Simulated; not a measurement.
# Sn2P8Au6, PBE: a self-consistent calculation at fixed positions

Program: an electronic-structure code (development build), plane waves with its own PAW datasets. The cell is a known structure type with other elements put in, then strained and with its atoms displaced. It was generated, and needn't be a real material.

## Input

Lengths are in Å, energies in eV and positions fractional. Keys for the starting density, mixing and convergence are left out.

```yaml
crystal:
  lattice:
    - [-0.057281, 7.708868, -0.032306]
    - [7.715297, -0.057281, 0.006018]
    - [3.824564, 3.849654, -5.530087]
  atoms:
    - { symbol: Sn, position: [0.023887, 0.99953, 0.979295] }
    - { symbol: Sn, position: [0.485383, 0.480618, 0.020556] }
    - { symbol: P, position: [0.786661, 0.267102, 0.733892] }
    - { symbol: P, position: [0.296986, 0.513672, 0.716156] }
    - { symbol: P, position: [0.505617, 0.995863, 0.728188] }
    - { symbol: P, position: [0.990607, 0.787494, 0.703601] }
    - { symbol: P, position: [0.717333, 0.506032, 0.258345] }
    - { symbol: P, position: [0.214898, 0.706033, 0.283308] }
    - { symbol: P, position: [0.002273, 0.188955, 0.28758] }
    - { symbol: P, position: [0.507163, 0.021105, 0.2632] }
    - { symbol: Au, position: [0.817591, 0.333571, 0.994941] }
    - { symbol: Au, position: [0.32189, 0.166302, 0.994553] }
    - { symbol: Au, position: [0.172638, 0.655644, 0.000477] }
    - { symbol: Au, position: [0.663794, 0.83346, 0.008438] }
    - { symbol: Au, position: [0.237629, 0.232684, 0.513069] }
    - { symbol: Au, position: [0.744838, 0.71449, 0.517633] }
kpoints:
  mp_grid: { grid: [3, 3, 3], shift: [0.0, 0.5, 0.5] }
magnetization:
  spin_polarized: false
scf:
  occupations: { method: fermi_dirac }
  lower_state_search: "off"
hamiltonian:
  pseudopotentials: { kind: paw }
  xc: pbe
basis:
  ecutwfc: 420
```

## Result

- Free energy: -96980.6008 eV per cell, -6061.2876 eV per atom (its zero depends on the PAW datasets)
- Energy extrapolated to zero smearing: -96980.4450 eV per cell
- Valence electrons: 182
- k-points at the start of the run: 14
- Spin: not polarised

Electrons near each atom are the smooth valence density's integral over a sphere (radii in Å: Sn 1.40, P 1.39, Au 1.40). The spheres may overlap, only waves up to 11 Å⁻¹ are summed, and the values aren't ionic charges.

| Atom | Electrons |
|---|---|
| Sn 1 | 12.25 |
| Sn 2 | 12.25 |
| P 3 | 4.16 |
| P 4 | 4.06 |
| P 5 | 4.04 |
| P 6 | 4.00 |
| P 7 | 4.09 |
| P 8 | 4.04 |
| P 9 | 4.07 |
| P 10 | 4.15 |
| Au 11 | 17.94 |
| Au 12 | 17.92 |
| Au 13 | 17.85 |
| Au 14 | 17.87 |
| Au 15 | 17.78 |
| Au 16 | 17.67 |

Long-wave Fourier components of the smooth valence density, as its integral over the cell times exp(-iG·r), in electrons:

| h k l | d, Å | Re | Im |
|---|---|---|---|
| 1 0 1 | 6.344 | -3.13 | 0.96 |
| 0 1 0 | 6.327 | -1.91 | -2.20 |
| 0 1 1 | 6.318 | 1.55 | 0.31 |
| 1 0 0 | 6.294 | -0.74 | -2.56 |
| 0 0 1 | 5.517 | 50.5 | 3.21 |
| 1 -1 0 | 5.494 | 29.4 | -4.37 |
| 1 1 1 | 5.413 | 29.2 | 4.27 |
| 1 -1 1 | 3.907 | -20.4 | 3.56 |
| 1 -1 -1 | 3.879 | -21.7 | -0.11 |
| 1 1 2 | 3.873 | -19.9 | 0.77 |
| 0 2 1 | 3.857 | 16.2 | 7.65 |
| 1 1 0 | 3.854 | -19.0 | -5.01 |
| 2 0 1 | 3.854 | 7.82 | -3.37 |
| 1 0 2 | 3.330 | 2.42 | 2.33 |

This state isn't known to be the ground state.
